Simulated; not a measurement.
# Pd7Na3B2, PBE: a self-consistent calculation at fixed positions

Program: an electronic-structure code (development build), plane waves with its own PAW datasets. The cell is a known structure type with other elements put in, then strained and with its atoms displaced. It was generated, and needn't be a real material.

## Input

Lengths are in Å, energies in eV and positions fractional. Keys for the starting density, mixing and convergence are left out.

```yaml
crystal:
  lattice:
    - [5.056882, 0.002713, -0.021784]
    - [-2.526092, 4.42886, 0.036867]
    - [-2.557837, 1.516933, 7.020231]
  atoms:
    - { symbol: Pd, position: [0.985939, 0.998181, 0.001894] }
    - { symbol: Na, position: [0.503222, 0.512698, 0.499248] }
    - { symbol: Pd, position: [0.944575, 0.070132, 0.30194] }
    - { symbol: Pd, position: [0.937373, 0.565485, 0.297267] }
    - { symbol: Pd, position: [0.453068, 0.064874, 0.313814] }
    - { symbol: Pd, position: [0.050614, 0.944203, 0.689466] }
    - { symbol: Pd, position: [0.562641, 0.943877, 0.702079] }
    - { symbol: Pd, position: [0.05331, 0.426999, 0.693497] }
    - { symbol: B, position: [0.171628, 0.837669, 0.503831] }
    - { symbol: B, position: [0.828274, 0.182529, 0.486922] }
    - { symbol: Na, position: [0.353977, 0.638156, 0.068524] }
    - { symbol: Na, position: [0.651229, 0.342962, 0.938338] }
kpoints:
  mp_grid: { grid: [4, 4, 3], shift: [0.5, 0.5, 0.5] }
magnetization:
  spin_polarized: false
scf:
  occupations: { method: fermi_dirac }
  lower_state_search: "off"
hamiltonian:
  pseudopotentials: { kind: paw }
  xc: pbe
basis:
  ecutwfc: 420
```

## Result

- Free energy: -53579.7401 eV per cell, -4464.9783 eV per atom (its zero depends on the PAW datasets)
- Energy extrapolated to zero smearing: -53579.6739 eV per cell
- Valence electrons: 159
- k-points at the start of the run: 24
- Spin: not polarised

Electrons near each atom are the smooth valence density's integral over a sphere (radii in Å: Pd 1.40, Na 1.40, B 1.15). The spheres may overlap, only waves up to 11 Å⁻¹ are summed, and the values aren't ionic charges.

| Atom | Electrons |
|---|---|
| Pd 1 | 17.59 |
| Na 2 | 8.64 |
| Pd 3 | 18.03 |
| Pd 4 | 18.01 |
| Pd 5 | 18.11 |
| Pd 6 | 17.99 |
| Pd 7 | 17.97 |
| Pd 8 | 17.98 |
| B 9 | 3.73 |
| B 10 | 4.05 |
| Na 11 | 8.50 |
| Na 12 | 8.52 |

Long-wave Fourier components of the smooth valence density, as its integral over the cell times exp(-iG·r), in electrons:

| h k l | d, Å | Re | Im |
|---|---|---|---|
| 0 0 1 | 7.000 | -15.0 | -0.76 |
| 0 1 0 | 4.324 | 27.0 | -2.46 |
| 1 -1 -1 | 4.308 | 25.1 | 0.73 |
| 1 0 0 | 4.299 | 26.8 | 4.13 |
| 0 1 1 | 4.099 | -2.46 | 2.21 |
| 1 0 -1 | 4.056 | -1.64 | 1.49 |
| 1 -1 0 | 4.031 | -4.62 | 3.32 |
| 0 0 2 | 3.500 | -26.7 | -0.75 |
| 1 -1 -2 | 3.390 | 8.86 | 2.15 |
| 1 0 1 | 3.367 | 6.81 | 1.28 |
| 0 1 -1 | 3.366 | 5.25 | -1.19 |
| 0 1 2 | 3.066 | -1.54 | 2.56 |
| 1 0 -2 | 3.039 | -3.40 | 2.90 |
| 1 -1 1 | 3.015 | -2.23 | 1.31 |

This state isn't known to be the ground state.
